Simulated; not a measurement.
# C2Hf2, LDA: a self-consistent calculation at fixed positions

Program: an electronic-structure code (development build), plane waves with its own PAW datasets. The cell is strained, with displaced atoms. It was generated, and needn't be a real material.

## Input

Lengths are in Å, energies in eV and positions fractional. Keys for the starting density, mixing and convergence are left out.

```yaml
crystal:
  lattice:
    - [-2.339142, 0.013487, 2.346591]
    - [2.365504, -0.028004, 2.372954]
    - [-0.041492, 4.764415, -0.014517]
  atoms:
    - { symbol: C, position: [0.046887, 0.04332, 0.025841] }
    - { symbol: C, position: [0.494429, 0.505544, 0.528614] }
    - { symbol: Hf, position: [0.050731, 0.04709, 0.493405] }
    - { symbol: Hf, position: [0.520913, 0.478855, 0.067817] }
kpoints:
  mp_grid: { grid: [5, 5, 4], shift: [0.5, 0.0, 0.0] }
magnetization:
  spin_polarized: false
scf:
  occupations: { method: fermi_dirac }
  lower_state_search: "off"
hamiltonian:
  pseudopotentials: { kind: paw }
  xc: lda
basis:
  ecutwfc: 420
```

## Result

- Free energy: -31442.4546 eV per cell, -7860.6137 eV per atom (its zero depends on the PAW datasets)
- Energy extrapolated to zero smearing: -31442.4454 eV per cell
- Valence electrons: 60
- k-points at the start of the run: 51
- Spin: not polarised

Electrons near each atom are the smooth valence density's integral over a sphere (radii in Å: C 1.06, Hf 1.40). The spheres may overlap, only waves up to 11 Å⁻¹ are summed, and the values aren't ionic charges.

| Atom | Electrons |
|---|---|
| C 1 | 3.84 |
| C 2 | 3.85 |
| Hf 3 | 24.30 |
| Hf 4 | 24.31 |

Long-wave Fourier components of the smooth valence density, as its integral over the cell times exp(-iG·r), in electrons:

| h k l | d, Å | Re | Im |
|---|---|---|---|
| 0 0 1 | 4.764 | -1.92 | -9.87 |
| 0 1 0 | 3.350 | -0.75 | -8.59 |
| 1 0 0 | 3.313 | -0.90 | -4.29 |
| 0 1 -1 | 2.762 | -25.0 | -3.21 |
| 1 0 1 | 2.730 | -25.4 | 11.8 |
| 0 1 1 | 2.719 | -27.2 | 7.40 |
| 1 0 -1 | 2.710 | -26.4 | 1.19 |
| 0 0 2 | 2.382 | 27.4 | -10.9 |
| 1 1 0 | 2.360 | 29.3 | -9.20 |
| 1 -1 0 | 2.352 | 31.7 | -3.97 |
| 1 -1 1 | 2.124 | -2.99 | -8.65 |
| 1 1 -1 | 2.119 | 1.43 | 12.4 |
| 1 1 1 | 2.109 | 0.53 | 0.88 |
| 1 -1 -1 | 2.094 | -0.14 | 2.80 |

This state isn't known to be the ground state.
